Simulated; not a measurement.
# NaYb2F7, PBE: a self-consistent calculation at fixed positions

Program: an electronic-structure code (development build), plane waves with its own PAW datasets. The cell is a known structure type with other elements put in, then strained and with its atoms displaced. It was generated, and needn't be a real material.

## Input

Lengths are in Å, energies in eV and positions fractional. Keys for the starting density, mixing and convergence are left out.

```yaml
crystal:
  lattice:
    - [6.382917, 0.113734, 0.050629]
    - [0.07347, 4.135246, -0.03225]
    - [-2.707421, -0.093296, 5.817514]
  atoms:
    - { symbol: Na, position: [0.459419, 0.511286, 0.967966] }
    - { symbol: Yb, position: [0.199044, 0.026673, 0.293388] }
    - { symbol: Yb, position: [0.824441, 0.970214, 0.711257] }
    - { symbol: F, position: [0.540055, 0.968041, 0.322679] }
    - { symbol: F, position: [0.469364, 0.029774, 0.677315] }
    - { symbol: F, position: [0.135831, 0.993912, 0.951763] }
    - { symbol: F, position: [0.847368, 0.065866, 0.01206] }
    - { symbol: F, position: [0.185103, 0.524985, 0.268125] }
    - { symbol: F, position: [0.778241, 0.467685, 0.741536] }
    - { symbol: F, position: [7.0e-05, 0.919177, 0.506249] }
kpoints:
  mp_grid: { grid: [3, 4, 3], shift: [0.0, 0.0, 0.5] }
magnetization:
  spin_polarized: false
scf:
  occupations: { method: fermi_dirac }
  lower_state_search: "off"
hamiltonian:
  pseudopotentials: { kind: paw }
  xc: pbe
basis:
  ecutwfc: 420
```

## Result

- Free energy: -34747.1089 eV per cell, -3474.7109 eV per atom (its zero depends on the PAW datasets)
- Energy extrapolated to zero smearing: -34746.7946 eV per cell
- Valence electrons: 106
- k-points at the start of the run: 19
- Spin: not polarised

Electrons near each atom are the smooth valence density's integral over a sphere (radii in Å: Na 1.40, Yb 1.40, F 0.96). The spheres may overlap, only waves up to 11 Å⁻¹ are summed, and the values aren't ionic charges.

| Atom | Electrons |
|---|---|
| Na 1 | 8.05 |
| Yb 2 | 22.32 |
| Yb 3 | 22.74 |
| F 4 | 6.73 |
| F 5 | 6.73 |
| F 6 | 6.86 |
| F 7 | 6.84 |
| F 8 | 6.79 |
| F 9 | 6.77 |
| F 10 | 6.75 |

Long-wave Fourier components of the smooth valence density, as its integral over the cell times exp(-iG·r), in electrons:

| h k l | d, Å | Re | Im |
|---|---|---|---|
| 0 0 1 | 5.838 | -3.63 | 3.54 |
| 1 0 0 | 5.807 | 14.0 | -1.86 |
| 1 0 -1 | 5.380 | 39.5 | -1.23 |
| 0 1 0 | 4.133 | 47.6 | 1.50 |
| 1 0 1 | 3.462 | -42.2 | 0.50 |
| 1 1 0 | 3.409 | 15.4 | 2.49 |
| 0 1 -1 | 3.399 | -11.5 | -4.89 |
| 0 1 1 | 3.348 | -16.0 | -4.33 |
| 1 1 -1 | 3.340 | 33.5 | -8.57 |
| 1 -1 0 | 3.327 | 19.0 | -1.16 |
| 1 -1 -1 | 3.218 | 18.0 | 1.04 |
| 1 0 -2 | 3.192 | -20.6 | 0.97 |
| 2 0 -1 | 3.177 | 31.6 | -0.17 |
| 0 0 2 | 2.919 | -24.0 | 5.87 |

This state isn't known to be the ground state.
